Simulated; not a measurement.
# Re4O8, r2SCAN: a self-consistent calculation at fixed positions

Program: an electronic-structure code (development build), plane waves with its own PAW datasets. The cell is a known structure type with other elements put in, at an estimated volume. It was generated, and needn't be a real material.

## Input

Lengths are in Å, energies in eV and positions fractional. Keys for the starting density, mixing and convergence are left out.

```yaml
crystal:
  lattice:
    - [3.567421, 0.0, 0.0]
    - [0.0, 6.304536, 0.0]
    - [-1.782864, 0.0, 4.530705]
  atoms:
    - { symbol: Re, position: [0.3549, 0.34041, 0.19965] }
    - { symbol: Re, position: [0.6451, 0.84041, 0.30035] }
    - { symbol: Re, position: [0.6451, 0.65959, 0.80035] }
    - { symbol: Re, position: [0.3549, 0.15959, 0.69965] }
    - { symbol: O, position: [0.194, 0.038, 0.0311] }
    - { symbol: O, position: [0.806, 0.538, 0.4689] }
    - { symbol: O, position: [0.806, 0.962, 0.9689] }
    - { symbol: O, position: [0.194, 0.462, 0.5311] }
    - { symbol: O, position: [0.259, 0.6381, 0.024] }
    - { symbol: O, position: [0.741, 0.1381, 0.476] }
    - { symbol: O, position: [0.741, 0.3619, 0.976] }
    - { symbol: O, position: [0.259, 0.8619, 0.524] }
kpoints:
  mp_grid: { grid: [5, 3, 4], shift: [0.0, 0.0, 0.5] }
magnetization:
  spin_polarized: false
scf:
  occupations: { method: methfessel_paxton, width: 0.0227 }
  lower_state_search: "off"
hamiltonian:
  pseudopotentials: { kind: paw }
  xc: r2scan
basis:
  ecutwfc: 500
```

## Result

- Free energy: -48051.6736 eV per cell, -4004.3061 eV per atom (its zero depends on the PAW datasets)
- Energy extrapolated to zero smearing: -48051.6736 eV per cell
- Valence electrons: 108
- k-points at the start of the run: 20
- Spin: not polarised

Electrons near each atom are the smooth valence density's integral over a sphere (radii in Å: Re 1.40, O 0.95). The spheres may overlap, only waves up to 11 Å⁻¹ are summed, and the values aren't ionic charges.

| Atom | Electrons |
|---|---|
| Re 1 | 14.44 |
| Re 2 | 14.44 |
| Re 3 | 14.44 |
| Re 4 | 14.44 |
| O 5 | 6.03 |
| O 6 | 6.03 |
| O 7 | 6.03 |
| O 8 | 6.03 |
| O 9 | 5.93 |
| O 10 | 5.93 |
| O 11 | 5.93 |
| O 12 | 5.93 |

Long-wave Fourier components of the smooth valence density, as its integral over the cell times exp(-iG·r), in electrons:

| h k l | d, Å | Re | Im |
|---|---|---|---|
| 0 1 1 | 3.679 | -0.78 | 0.00 |
| 0 1 -1 | 3.679 | -0.78 | 0.00 |
| 1 0 0 | 3.320 | -17.1 | 0.00 |
| 0 2 0 | 3.152 | -2.00 | 0.00 |
| 1 1 0 | 2.937 | -12.2 | 0.00 |
| 1 -1 0 | 2.937 | 12.2 | 0.00 |
| 1 1 -1 | 2.937 | -2.23 | 0.00 |
| 1 -1 -1 | 2.937 | -2.23 | 0.00 |
| 0 2 1 | 2.588 | 20.0 | 0.00 |
| 0 2 -1 | 2.588 | -20.0 | 0.00 |
| 1 0 -2 | 2.305 | 35.0 | 0.00 |
| 1 2 0 | 2.286 | 10.2 | 0.00 |
| 1 -2 0 | 2.286 | 10.2 | 0.00 |
| 1 2 -1 | 2.286 | -1.86 | 0.00 |

This state isn't known to be the ground state.
